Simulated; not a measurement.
# SC3NH5, a composed functional: a self-consistent calculation at fixed positions

Program: an electronic-structure code (development build), plane waves with its own PAW datasets. The system is an isolated atom, molecule or cluster in a periodic box.

## Input

Lengths are in Å, energies in eV and positions fractional. Keys for the starting density, mixing and convergence are left out.

```yaml
crystal:
  lattice:
    - [14.372023, 0.0, 0.0]
    - [0.0, 13.108448, 0.0]
    - [0.0, 0.0, 13.214354]
  atoms:
    - { symbol: S, position: [0.415051147, 0.426436358, 0.561432724] }
    - { symbol: C, position: [0.541238448, 0.423312366, 0.55119531] }
    - { symbol: C, position: [0.566401198, 0.481133892, 0.469586185] }
    - { symbol: "N", position: [0.496208274, 0.526875808, 0.406082192] }
    - { symbol: C, position: [0.395765549, 0.500587925, 0.438871988] }
    - { symbol: H, position: [0.588382601, 0.398783416, 0.604412603] }
    - { symbol: H, position: [0.636277255, 0.484661824, 0.457513404] }
    - { symbol: H, position: [0.505528266, 0.601216584, 0.414833562] }
    - { symbol: H, position: [0.367148453, 0.571213691, 0.466485848] }
    - { symbol: H, position: [0.363722745, 0.453688512, 0.395587397] }
kpoints:
  mp_grid: { grid: [1, 1, 1], shift: [0, 0, 0] }
magnetization:
  spin_polarized: false
scf:
  occupations: { method: gaussian, width: 0.1053 }
hamiltonian:
  pseudopotentials: { kind: paw }
  xc:
    exchange: pbe
    correlation: pbe
    exx: { coeff: 0.333, omega: 0.315 }
basis:
  ecutwfc: 420
```

## Result

- Free energy: -2117.1316 eV per cell, -211.7132 eV per atom (its zero depends on the PAW datasets)
- Valence electrons: 28
- k-points at the start of the run: 1
- Spin: not polarised

Electrons near each atom are the smooth valence density's integral over a sphere (radii in Å: S 1.32, C 1.06, N 1.02, H 0.66). The spheres may overlap, only waves up to 11 Å⁻¹ are summed, and the values aren't ionic charges.

| Atom | Electrons |
|---|---|
| S 1 | 5.58 |
| C 2 | 4.49 |
| C 3 | 4.74 |
| N 4 | 5.45 |
| C 5 | 4.53 |
| H 6 | 0.94 |
| H 7 | 0.97 |
| H 8 | 1.03 |
| H 9 | 0.90 |
| H 10 | 1.07 |

Long-wave Fourier components of the smooth valence density, as its integral over the cell times exp(-iG·r), in electrons:

| h k l | d, Å | Re | Im |
|---|---|---|---|
| 1 0 0 | 14.372 | -24.1 | -3.07 |
| 0 0 1 | 13.214 | -24.7 | -2.43 |
| 0 1 0 | 13.108 | -25.5 | -4.06 |
| 1 0 1 | 9.727 | 20.8 | 4.74 |
| 1 0 -1 | 9.727 | 21.7 | 0.41 |
| 1 1 0 | 9.685 | 21.7 | 6.15 |
| 1 -1 0 | 9.685 | 22.2 | -0.65 |
| 0 1 1 | 9.306 | 24.8 | 6.41 |
| 0 1 -1 | 9.306 | 20.2 | 0.98 |
| 1 1 1 | 7.812 | -20.8 | -8.00 |
| 1 1 -1 | 7.812 | -17.6 | -2.82 |
| 1 -1 1 | 7.812 | -16.9 | -1.38 |
| 1 -1 -1 | 7.812 | -22.1 | 3.05 |
| 2 0 0 | 7.186 | 14.8 | 3.85 |

This state isn't known to be the ground state.
